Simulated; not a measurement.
# Co2, r2SCAN: a self-consistent calculation at fixed positions

Program: an electronic-structure code (development build), plane waves with its own PAW datasets. The cell is a known structure type with other elements put in, then strained and with its atoms displaced. It was generated, and needn't be a real material.

## Input

Lengths are in Å, energies in eV and positions fractional. Keys for the starting density, mixing and convergence are left out.

```yaml
crystal:
  lattice:
    - [2.818154, -0.010601, -0.028941]
    - [-0.010601, 2.72669, 0.030575]
    - [-0.028941, 0.030575, 2.733168]
  atoms:
    - { symbol: Co, position: [0.953025, 0.991663, 0.06146] }
    - { symbol: Co, position: [0.487743, 0.507209, 0.475587] }
kpoints:
  mp_grid: { grid: [6, 7, 7], shift: [0.0, 0.0, 0.0] }
magnetization:
  spin_polarized: false
scf:
  occupations: { method: fermi_dirac }
  lower_state_search: "off"
hamiltonian:
  pseudopotentials: { kind: paw }
  xc: r2scan
basis:
  ecutwfc: 500
```

## Result

- Free energy: -10261.4911 eV per cell, -5130.7456 eV per atom (its zero depends on the PAW datasets)
- Energy extrapolated to zero smearing: -10261.3928 eV per cell
- Valence electrons: 34
- k-points at the start of the run: 148
- Spin: not polarised

Electrons near each atom are the smooth valence density's integral over a sphere (radii in Å: Co 1.39). The spheres may overlap, only waves up to 11 Å⁻¹ are summed, and the values aren't ionic charges.

| Atom | Electrons |
|---|---|
| Co 1 | 17.19 |
| Co 2 | 17.19 |

Long-wave Fourier components of the smooth valence density, as its integral over the cell times exp(-iG·r), in electrons:

| h k l | d, Å | Re | Im |
|---|---|---|---|
| 1 0 0 | 2.818 | -0.49 | 2.63 |
| 0 0 1 | 2.732 | -0.75 | -6.38 |
| 0 1 0 | 2.726 | 0.00 | 1.18 |
| 1 0 -1 | 1.982 | 16.8 | 5.24 |
| 1 -1 0 | 1.966 | 18.4 | 3.41 |
| 1 1 0 | 1.952 | 18.1 | 3.47 |
| 0 1 1 | 1.952 | 18.1 | -2.05 |
| 1 0 1 | 1.942 | 18.3 | 1.28 |
| 0 1 -1 | 1.909 | 17.2 | 2.08 |
| 1 -1 -1 | 1.620 | -1.48 | 4.79 |
| 1 1 1 | 1.589 | 0.12 | -1.68 |
| 1 1 -1 | 1.587 | -1.89 | 5.97 |
| 1 -1 1 | 1.573 | 0.21 | -3.11 |
| 2 0 0 | 1.409 | 11.9 | 4.64 |

This state isn't known to be the ground state.
